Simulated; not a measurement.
# Ba2Si2Se2O2, HSE06: a self-consistent calculation at fixed positions

Program: an electronic-structure code (development build), plane waves with its own PAW datasets. The cell is a known structure type with other elements put in, then strained and with its atoms displaced. It was generated, and needn't be a real material.

## Input

Lengths are in Å, energies in eV and positions fractional. Keys for the starting density, mixing and convergence are left out.

```yaml
crystal:
  lattice:
    - [4.225037, -0.037275, 0.018973]
    - [2.172987, -6.679683, 0.08307]
    - [-0.029297, 0.070039, -6.514611]
  atoms:
    - { symbol: Ba, position: [0.373337, 0.216731, 0.72882] }
    - { symbol: Ba, position: [0.606263, 0.792072, 0.246811] }
    - { symbol: Si, position: [0.128911, 0.822771, 0.739735] }
    - { symbol: Si, position: [0.910488, 0.195624, 0.25132] }
    - { symbol: Se, position: [0.722022, 0.596173, 0.755861] }
    - { symbol: Se, position: [0.323333, 0.399986, 0.232202] }
    - { symbol: O, position: [0.014211, 0.003237, 0.018288] }
    - { symbol: O, position: [0.960753, 0.010158, 0.49411] }
kpoints:
  mp_grid: { grid: [3, 2, 2], shift: [0, 0, 0] }
magnetization:
  spin_polarized: false
scf:
  occupations: { method: gaussian, width: 0.0268 }
hamiltonian:
  pseudopotentials: { kind: paw }
  xc: hse06
basis:
  ecutwfc: 420
```

## Result

The hybrid ran on the mesh above. Its free energy and density were then corrected to a 5×3×3 mesh, by adding the change that a PBE run showed between the two meshes.

- Free energy: -25261.1229 eV per cell, -3157.6404 eV per atom (its zero depends on the PAW datasets)
- Valence electrons: 72
- k-points at the start of the run: 8
- Spin: not polarised

Electrons near each atom are the smooth valence density's integral over a sphere (radii in Å: Ba 1.40, Si 1.40, Se 1.40, O 0.95). The spheres may overlap, only waves up to 11 Å⁻¹ are summed, and the values aren't ionic charges.

| Atom | Electrons |
|---|---|
| Ba 1 | 7.34 |
| Ba 2 | 7.32 |
| Si 3 | 3.12 |
| Si 4 | 3.38 |
| Se 5 | 15.07 |
| Se 6 | 15.11 |
| O 7 | 5.61 |
| O 8 | 5.62 |

Long-wave Fourier components of the smooth valence density, as its integral over the cell times exp(-iG·r), in electrons:

| h k l | d, Å | Re | Im |
|---|---|---|---|
| 0 1 0 | 6.659 | -6.70 | -1.01 |
| 0 0 1 | 6.513 | 1.07 | -0.82 |
| 0 1 -1 | 4.708 | 6.24 | 1.60 |
| 0 1 1 | 4.607 | -9.95 | -0.70 |
| 1 1 0 | 4.048 | -2.54 | 0.40 |
| 1 0 0 | 4.006 | -2.55 | 1.08 |
| 1 1 -1 | 3.461 | -16.4 | 2.72 |
| 1 0 -1 | 3.415 | 14.5 | -4.49 |
| 1 1 1 | 3.415 | 16.2 | -4.47 |
| 1 0 1 | 3.410 | -15.1 | 0.71 |
| 0 2 0 | 3.329 | 8.29 | 0.07 |
| 0 0 2 | 3.257 | -23.4 | -3.74 |
| 1 2 0 | 3.088 | 29.0 | -2.05 |
| 1 -1 0 | 3.034 | 29.1 | -1.32 |

This state isn't known to be the ground state.
